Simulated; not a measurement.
# InB2, a composed functional: a self-consistent calculation at fixed positions

Program: an electronic-structure code (development build), plane waves with its own PAW datasets. The cell is a known structure type with other elements put in, then strained and with its atoms displaced. It was generated, and needn't be a real material.

## Input

Lengths are in Å, energies in eV and positions fractional. Keys for the starting density, mixing and convergence are left out.

```yaml
crystal:
  lattice:
    - [3.589898, 0.069111, -0.032873]
    - [-1.735097, 2.984536, -0.009187]
    - [-0.032469, -0.029224, 3.489093]
  atoms:
    - { symbol: In, position: [0.001365, 0.021356, 0.005031] }
    - { symbol: B, position: [0.323777, 0.663354, 0.520606] }
    - { symbol: B, position: [0.678209, 0.337592, 0.479668] }
kpoints:
  mp_grid: { grid: [6, 6, 5], shift: [0.0, 0.5, 0.0] }
magnetization:
  spin_polarized: false
scf:
  occupations: { method: fermi_dirac }
  lower_state_search: "off"
hamiltonian:
  pseudopotentials: { kind: paw }
  xc: { exchange: { pbe: 0.16, slater: 0.84 }, correlation: lda }
basis:
  ecutwfc: 420
```

## Result

- Free energy: -5788.3457 eV per cell, -1929.4486 eV per atom (its zero depends on the PAW datasets)
- Energy extrapolated to zero smearing: -5788.3335 eV per cell
- Valence electrons: 19
- k-points at the start of the run: 90
- Spin: not polarised

Electrons near each atom are the smooth valence density's integral over a sphere (radii in Å: In 1.40, B 1.15). The spheres may overlap, only waves up to 11 Å⁻¹ are summed, and the values aren't ionic charges.

| Atom | Electrons |
|---|---|
| In 1 | 11.54 |
| B 2 | 2.61 |
| B 3 | 2.61 |

Long-wave Fourier components of the smooth valence density, as its integral over the cell times exp(-iG·r), in electrons:

| h k l | d, Å | Re | Im |
|---|---|---|---|
| 0 0 1 | 3.488 | 5.22 | -0.26 |
| 1 0 0 | 3.138 | 6.53 | -0.06 |
| 1 -1 0 | 3.032 | 6.08 | 0.96 |
| 0 1 0 | 3.017 | 6.09 | -1.01 |
| 1 0 -1 | 2.361 | 6.43 | 0.13 |
| 1 0 1 | 2.305 | 6.59 | -0.24 |
| 0 1 -1 | 2.301 | 6.63 | -0.58 |
| 1 -1 -1 | 2.296 | 6.60 | 0.89 |
| 1 -1 1 | 2.281 | 6.24 | 0.53 |
| 0 1 1 | 2.264 | 6.09 | -0.93 |
| 2 -1 0 | 1.794 | 4.35 | 0.46 |
| 1 1 0 | 1.784 | 4.27 | -0.56 |
| 0 0 2 | 1.744 | 4.22 | -0.24 |
| 1 -2 0 | 1.726 | 3.86 | 0.95 |

This state isn't known to be the ground state.
